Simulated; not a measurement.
# LiHo, a composed functional +U: a self-consistent calculation at fixed positions

Program: an electronic-structure code (development build), plane waves with its own PAW datasets. The cell is a known structure type with other elements put in, then strained and with its atoms displaced. It was generated, and needn't be a real material.

## Input

Lengths are in Å, energies in eV and positions fractional. Keys for the starting density, mixing and convergence are left out.

```yaml
crystal:
  lattice:
    - [3.14973, 0.040405, -0.128408]
    - [0.040405, 3.227232, -0.021977]
    - [-0.128408, -0.021977, 3.348778]
  atoms:
    - { symbol: Li, position: [0.496696, 0.4805, 0.492317] }
    - { symbol: Ho, position: [0.994969, 0.024667, 0.999841] }
kpoints:
  mp_grid: { grid: [6, 6, 5], shift: [0.5, 0.5, 0.0] }
magnetization:
  spin_polarized: false
scf:
  occupations: { method: fermi_dirac }
hamiltonian:
  pseudopotentials: { kind: paw }
  xc: { exchange: r2scan, correlation: pbe }
  hubbard:
    projectors: all-electron-ortho-atomic
    sites: [{ species: Ho, l: f, u: 8.15, j: 0.6 }]
basis:
  ecutwfc: 500
```

## Result

- Free energy: -11528.0452 eV per cell, -5764.0226 eV per atom (its zero depends on the PAW datasets)
- Energy extrapolated to zero smearing: -11528.0118 eV per cell
- Valence electrons: 24
- k-points at the start of the run: 90
- Spin: not polarised

Electrons near each atom are the smooth valence density's integral over a sphere (radii in Å: Li 1.40, Ho 1.40). The spheres may overlap, only waves up to 11 Å⁻¹ are summed, and the values aren't ionic charges.

| Atom | Electrons |
|---|---|
| Li 1 | 3.30 |
| Ho 2 | 18.99 |

Eigenvalues of the Hubbard occupation matrices (for one spin):

- Ho 2 4f: 0.01 0.03 1.00 1.00 1.00 1.00 1.00

Long-wave Fourier components of the smooth valence density, as its integral over the cell times exp(-iG·r), in electrons:

| h k l | d, Å | Re | Im |
|---|---|---|---|
| 0 0 1 | 3.341 | 12.3 | -0.08 |
| 0 1 0 | 3.226 | 11.9 | -2.39 |
| 1 0 0 | 3.142 | 11.8 | 0.39 |
| 1 0 -1 | 2.384 | 12.7 | 0.30 |
| 0 1 -1 | 2.335 | 12.3 | -1.59 |
| 0 1 1 | 2.307 | 12.2 | -1.40 |
| 1 1 0 | 2.279 | 12.2 | -1.10 |
| 1 -1 0 | 2.224 | 11.8 | 1.78 |
| 1 0 1 | 2.204 | 11.9 | 0.44 |
| 1 1 -1 | 1.943 | 7.55 | -1.25 |
| 1 -1 -1 | 1.893 | 7.16 | 1.81 |
| 1 1 1 | 1.828 | 6.87 | -1.27 |
| 1 -1 1 | 1.812 | 6.65 | 1.60 |
| 0 0 2 | 1.670 | 8.50 | 0.14 |

This state isn't known to be the ground state.
